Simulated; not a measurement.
# Sr2TiO4, r2SCAN: a self-consistent calculation at fixed positions

Program: an electronic-structure code (development build), plane waves with its own PAW datasets. The cell is strained, with displaced atoms. It was generated, and needn't be a real material.

## Input

Lengths are in Å, energies in eV and positions fractional. Keys for the starting density, mixing and convergence are left out.

```yaml
crystal:
  lattice:
    - [-0.023581, 4.043367, 0.075005]
    - [3.790702, -0.023581, -0.02419]
    - [1.922799, 1.888231, -6.252501]
  atoms:
    - { symbol: Sr, position: [0.353542, 0.361952, 0.299407] }
    - { symbol: Sr, position: [0.676198, 0.662497, 0.710039] }
    - { symbol: Ti, position: [0.986385, 0.044112, 0.997181] }
    - { symbol: O, position: [0.544298, 0.986546, 7.7e-05] }
    - { symbol: O, position: [0.960474, 0.482121, 0.028323] }
    - { symbol: O, position: [0.146419, 0.125557, 0.688451] }
    - { symbol: O, position: [0.848318, 0.884466, 0.296089] }
kpoints:
  mp_grid: { grid: [5, 5, 3], shift: [0.0, 0.0, 0.0] }
magnetization:
  spin_polarized: false
scf:
  occupations: { method: fermi_dirac }
  lower_state_search: "off"
hamiltonian:
  pseudopotentials: { kind: paw }
  xc: r2scan
basis:
  ecutwfc: 500
```

## Result

- Free energy: -11900.8434 eV per cell, -1700.1205 eV per atom (its zero depends on the PAW datasets)
- Energy extrapolated to zero smearing: -11900.8434 eV per cell
- Valence electrons: 56
- k-points at the start of the run: 38
- Spin: not polarised

Electrons near each atom are the smooth valence density's integral over a sphere (radii in Å: Sr 1.40, Ti 1.40, O 0.95). The spheres may overlap, only waves up to 11 Å⁻¹ are summed, and the values aren't ionic charges.

| Atom | Electrons |
|---|---|
| Sr 1 | 8.09 |
| Sr 2 | 8.08 |
| Ti 3 | 12.68 |
| O 4 | 5.81 |
| O 5 | 5.86 |
| O 6 | 5.71 |
| O 7 | 5.73 |

Long-wave Fourier components of the smooth valence density, as its integral over the cell times exp(-iG·r), in electrons:

| h k l | d, Å | Re | Im |
|---|---|---|---|
| 0 0 1 | 6.274 | 13.5 | -0.92 |
| 1 0 0 | 3.890 | 8.38 | 4.17 |
| 1 0 1 | 3.805 | 6.49 | 4.02 |
| 0 1 1 | 3.641 | 5.05 | -0.51 |
| 0 1 0 | 3.616 | 8.62 | -2.11 |
| 0 0 2 | 3.137 | 0.80 | -1.56 |
| 1 0 -1 | 2.963 | 6.89 | 3.35 |
| 1 0 2 | 2.853 | 6.20 | -0.55 |
| 0 1 2 | 2.826 | 5.92 | -1.90 |
| 0 1 -1 | 2.792 | 6.88 | -2.63 |
| 1 -1 0 | 2.781 | 15.0 | 3.66 |
| 1 1 1 | 2.748 | 14.7 | -2.47 |
| 1 -1 -1 | 2.576 | -8.51 | 2.36 |
| 1 1 0 | 2.533 | -5.43 | -1.34 |

This state isn't known to be the ground state.
